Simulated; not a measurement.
# SeCr, r2SCAN: a self-consistent calculation at fixed positions

Program: an electronic-structure code (development build), plane waves with its own PAW datasets. The cell is a known structure type with other elements put in, at an estimated volume. It was generated, and needn't be a real material.

## Input

Lengths are in Å, energies in eV and positions fractional. Keys for the starting density, mixing and convergence are left out.

```yaml
crystal:
  lattice:
    - [0.0, 2.79662819, 2.79662819]
    - [2.79662819, 0.0, 2.79662819]
    - [2.79662819, 2.79662819, 0.0]
  atoms:
    - { symbol: Se, position: [0.25, 0.25, 0.25] }
    - { symbol: Cr, position: [0.0, 0.0, 0.0] }
kpoints:
  mp_grid: { grid: [6, 6, 6], shift: [0.0, 0.0, 0.0] }
magnetization:
  spin_polarized: false
scf:
  occupations: { method: cold, width: 0.167 }
  lower_state_search: "off"
hamiltonian:
  pseudopotentials: { kind: paw }
  xc: r2scan
basis:
  ecutwfc: 500
```

## Result

- Free energy: -8859.9020 eV per cell, -4429.9510 eV per atom (its zero depends on the PAW datasets)
- Energy extrapolated to zero smearing: -8859.9062 eV per cell
- Valence electrons: 30
- k-points at the start of the run: 16
- Spin: not polarised

Electrons near each atom are the smooth valence density's integral over a sphere (radii in Å: Se 1.40, Cr 1.40). The spheres may overlap, only waves up to 11 Å⁻¹ are summed, and the values aren't ionic charges.

| Atom | Electrons |
|---|---|
| Se 1 | 15.26 |
| Cr 2 | 13.30 |

Long-wave Fourier components of the smooth valence density, as the integral over the cell of the density times exp(-iG·r), in electrons:

| h k l | d, Å | Re | Im |
|---|---|---|---|
| 0 0 1 | 3.229 | 9.78 | -11.4 |
| 0 1 0 | 3.229 | 9.78 | -11.4 |
| 1 0 0 | 3.229 | 9.78 | -11.4 |
| 1 1 1 | 3.229 | 9.78 | 11.4 |
| 0 1 1 | 2.797 | -1.41 | 0.00 |
| 1 0 1 | 2.797 | -1.41 | 0.00 |
| 1 1 0 | 2.797 | -1.41 | 0.00 |
| 1 2 1 | 1.978 | 14.2 | 0.00 |
| 2 1 1 | 1.978 | 14.2 | 0.00 |
| 0 1 -1 | 1.978 | 14.2 | 0.00 |
| 1 0 -1 | 1.978 | 14.2 | 0.00 |
| 1 1 2 | 1.978 | 14.2 | 0.00 |
| 1 -1 0 | 1.978 | 14.2 | 0.00 |
| 0 1 2 | 1.686 | 5.40 | 6.39 |

This state isn't known to be the ground state. Spin polarisation was switched off, and a magnetic state may lie much lower.
